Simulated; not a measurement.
# Be8Zr4, r2SCAN: a self-consistent calculation at fixed positions

Program: an electronic-structure code (development build), plane waves with its own PAW datasets. The cell is a known structure type with other elements put in, at an estimated volume. It was generated, and needn't be a real material.

## Input

Lengths are in Å, energies in eV and positions fractional. Keys for the starting density, mixing and convergence are left out.

```yaml
crystal:
  lattice:
    - [2.391417, 4.142054, 0.0]
    - [-2.391417, 4.142054, 0.0]
    - [0.0, 0.0, 7.755466]
  atoms:
    - { symbol: Be, position: [0.829, 0.829, 0.25] }
    - { symbol: Be, position: [0.171, 0.658, 0.75] }
    - { symbol: Be, position: [0.342, 0.829, 0.25] }
    - { symbol: Be, position: [0.171, 0.171, 0.75] }
    - { symbol: Be, position: [0.829, 0.342, 0.25] }
    - { symbol: Be, position: [0.658, 0.171, 0.75] }
    - { symbol: Zr, position: [0.3333, 0.3334, 0.057] }
    - { symbol: Zr, position: [0.6666, 0.6667, 0.557] }
    - { symbol: Zr, position: [0.3333, 0.3334, 0.443] }
    - { symbol: Zr, position: [0.6667, 0.6667, 0.943] }
    - { symbol: Be, position: [0.0, 0.0, 0.0] }
    - { symbol: Be, position: [0.0, 0.0, 0.5] }
kpoints:
  mp_grid: { grid: [4, 4, 3], shift: [0.0, 0.0, 0.5] }
magnetization:
  spin_polarized: false
scf:
  occupations: { method: gaussian, width: 0.2212 }
  lower_state_search: "off"
hamiltonian:
  pseudopotentials: { kind: paw }
  xc: r2scan
basis:
  ecutwfc: 500
```

## Result

- Free energy: -17527.9407 eV per cell, -1460.6617 eV per atom (its zero depends on the PAW datasets)
- Energy extrapolated to zero smearing: -17527.8554 eV per cell
- Valence electrons: 64
- k-points at the start of the run: 17
- Spin: not polarised

Electrons near each atom are the smooth valence density's integral over a sphere (radii in Å: Be 1.31, Zr 1.40). The spheres may overlap, only waves up to 11 Å⁻¹ are summed, and the values aren't ionic charges.

| Atom | Electrons |
|---|---|
| Be 1 | 2.06 |
| Be 2 | 2.06 |
| Be 3 | 2.06 |
| Be 4 | 2.06 |
| Be 5 | 2.06 |
| Be 6 | 2.06 |
| Zr 7 | 10.22 |
| Zr 8 | 10.22 |
| Zr 9 | 10.22 |
| Zr 10 | 10.22 |
| Be 11 | 2.05 |
| Be 12 | 2.05 |

Long-wave Fourier components of the smooth valence density, as the integral over the cell of the density times exp(-iG·r), in electrons:

| h k l | d, Å | Re | Im |
|---|---|---|---|
| 0 1 0 | 4.142 | -13.0 | 0.01 |
| 1 1 0 | 4.142 | -13.0 | 0.00 |
| 1 0 0 | 4.142 | -13.0 | 0.00 |
| 0 0 2 | 3.878 | 19.0 | 0.00 |
| 0 1 1 | 3.654 | -7.05 | 0.00 |
| 0 1 -1 | 3.654 | 7.05 | 0.00 |
| 1 1 1 | 3.654 | 7.05 | 0.00 |
| 1 1 -1 | 3.654 | -7.06 | 0.00 |
| 1 0 1 | 3.654 | -7.05 | 0.00 |
| 1 0 -1 | 3.654 | 7.06 | 0.00 |
| 0 1 2 | 2.831 | -7.54 | 0.00 |
| 0 1 -2 | 2.831 | -7.54 | 0.00 |
| 1 0 2 | 2.831 | -7.54 | 0.00 |
| 1 0 -2 | 2.831 | -7.53 | 0.00 |

This state isn't known to be the ground state.
